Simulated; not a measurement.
# Te4Au2Cl2, PBE: a self-consistent calculation at fixed positions

Program: an electronic-structure code (development build), plane waves with its own PAW datasets. The cell is a slab in vacuum. It was generated, and needn't be a real material.

## Input

Lengths are in Å, energies in eV and positions fractional. Keys for the starting density, mixing and convergence are left out.

```yaml
crystal:
  lattice:
    - [4.079414, 0.0, 0.0]
    - [1.958489, 5.758868, 0.0]
    - [0.0, 0.0, 24.50850335]
  atoms:
    - { symbol: Te, position: [0.574514, 0.817143, 0.42714451] }
    - { symbol: Te, position: [0.322243, 0.277177, 0.60954307] }
    - { symbol: Te, position: [0.329605, 0.274232, 0.46509401] }
    - { symbol: Te, position: [0.52627, 0.840427, 0.64187353] }
    - { symbol: Au, position: [0.096186, 0.811326, 0.36084105] }
    - { symbol: Au, position: [0.880957, 0.209278, 0.53992935] }
    - { symbol: Cl, position: [0.82219, 0.338722, 0.35812647] }
    - { symbol: Cl, position: [0.078372, 0.718252, 0.5371568] }
kpoints:
  mp_grid: { grid: [5, 3, 1], shift: [0.5, 0.0, 0.0] }
magnetization:
  spin_polarized: false
scf:
  occupations: { method: fermi_dirac }
hamiltonian:
  pseudopotentials: { kind: paw }
  xc: pbe
basis:
  ecutwfc: 420
efield:
  axis: 3
  dipole_correction: true
```

## Result

- Free energy: -56376.9734 eV per cell, -7047.1217 eV per atom (its zero depends on the PAW datasets)
- Energy extrapolated to zero smearing: -56376.9015 eV per cell
- Valence electrons: 116
- k-points at the start of the run: 8
- Spin: not polarised

Electrons near each atom are the smooth valence density's integral over a sphere (radii in Å: Te 1.40, Au 1.40, Cl 1.28). The spheres may overlap, only waves up to 11 Å⁻¹ are summed, and the values aren't ionic charges.

| Atom | Electrons |
|---|---|
| Te 1 | 14.05 |
| Te 2 | 14.09 |
| Te 3 | 13.97 |
| Te 4 | 13.97 |
| Au 5 | 17.73 |
| Au 6 | 17.88 |
| Cl 7 | 6.09 |
| Cl 8 | 6.15 |

Long-wave Fourier components of the smooth valence density, as its integral over the cell times exp(-iG·r), in electrons:

| h k l | d, Å | Re | Im |
|---|---|---|---|
| 0 0 1 | 24.509 | -93.3 | -1.64 |
| 0 0 2 | 12.254 | 40.4 | 1.42 |
| 0 0 3 | 8.169 | 8.84 | 0.78 |
| 0 0 4 | 6.127 | -28.5 | -3.04 |
| 0 1 0 | 5.759 | 14.5 | -2.89 |
| 0 1 1 | 5.606 | 1.68 | 8.93 |
| 0 1 -1 | 5.606 | -22.8 | 7.41 |
| 0 1 2 | 5.212 | -18.8 | -19.1 |
| 0 1 -2 | 5.212 | 22.1 | -19.4 |
| 0 0 5 | 4.902 | 17.5 | 3.20 |
| 0 1 3 | 4.707 | 27.5 | 23.8 |
| 0 1 -3 | 4.707 | -15.5 | 28.5 |
| 0 1 4 | 4.196 | -22.8 | -18.5 |
| 0 1 -4 | 4.196 | 7.36 | -25.7 |

This state isn't known to be the ground state.
